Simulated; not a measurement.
# BaTiO3, a composed functional: a self-consistent calculation at fixed positions

Program: an electronic-structure code (development build), plane waves with its own PAW datasets. The cell matches entry 1559963 of the Crystallography Open Database, at 1.036 times its volume per atom.

## Input

Lengths are in Å, energies in eV and positions fractional. Keys for the starting density, mixing and convergence are left out.

```yaml
crystal:
  lattice:
    - [4.08301605, 0.0, 0.0]
    - [0.0, 4.08301605, 0.0]
    - [0.0, 0.0, 4.08301605]
  atoms:
    - { symbol: Ba, position: [0.0, 0.0, 0.0] }
    - { symbol: Ti, position: [0.5, 0.5, 0.5] }
    - { symbol: O, position: [0.5, 0.5, 0.0] }
    - { symbol: O, position: [0.0, 0.5, 0.5] }
    - { symbol: O, position: [0.5, 0.0, 0.5] }
kpoints:
  mp_grid: { grid: [5, 5, 5], shift: [0.5, 0.5, 0.5] }
magnetization:
  spin_polarized: false
scf:
  occupations: { method: methfessel_paxton, width: 0.0244 }
  lower_state_search: "off"
hamiltonian:
  pseudopotentials: { kind: paw }
  xc: { exchange: r2scan, correlation: pbesol }
basis:
  ecutwfc: 500
```

## Result

- Free energy: -10201.5861 eV per cell, -2040.3172 eV per atom (its zero depends on the PAW datasets)
- Energy extrapolated to zero smearing: -10201.5861 eV per cell
- Valence electrons: 40
- k-points at the start of the run: 10
- Spin: not polarised

Electrons near each atom are the smooth valence density's integral over a sphere (radii in Å: Ba 1.40, Ti 1.40, O 0.95). The spheres may overlap, only waves up to 11 Å⁻¹ are summed, and the values aren't ionic charges.

| Atom | Electrons |
|---|---|
| Ba 1 | 7.39 |
| Ti 2 | 11.30 |
| O 3 | 5.72 |
| O 4 | 5.72 |
| O 5 | 5.72 |

Long-wave Fourier components of the smooth valence density, as its integral over the cell times exp(-iG·r), in electrons:

| h k l | d, Å | Re | Im |
|---|---|---|---|
| 0 0 1 | 4.083 | -8.53 | 0.00 |
| 0 1 0 | 4.083 | -8.53 | 0.00 |
| 1 0 0 | 4.083 | -8.53 | 0.00 |
| 0 1 1 | 2.887 | 5.59 | 0.00 |
| 0 1 -1 | 2.887 | 5.59 | 0.00 |
| 1 0 1 | 2.887 | 5.59 | 0.00 |
| 1 0 -1 | 2.887 | 5.59 | 0.00 |
| 1 1 0 | 2.887 | 5.59 | 0.00 |
| 1 -1 0 | 2.887 | 5.59 | 0.00 |
| 1 1 1 | 2.357 | 7.37 | 0.00 |
| 1 1 -1 | 2.357 | 7.37 | 0.00 |
| 1 -1 1 | 2.357 | 7.37 | 0.00 |
| 1 -1 -1 | 2.357 | 7.37 | 0.00 |
| 0 0 2 | 2.042 | 15.3 | 0.00 |

This state isn't known to be the ground state.
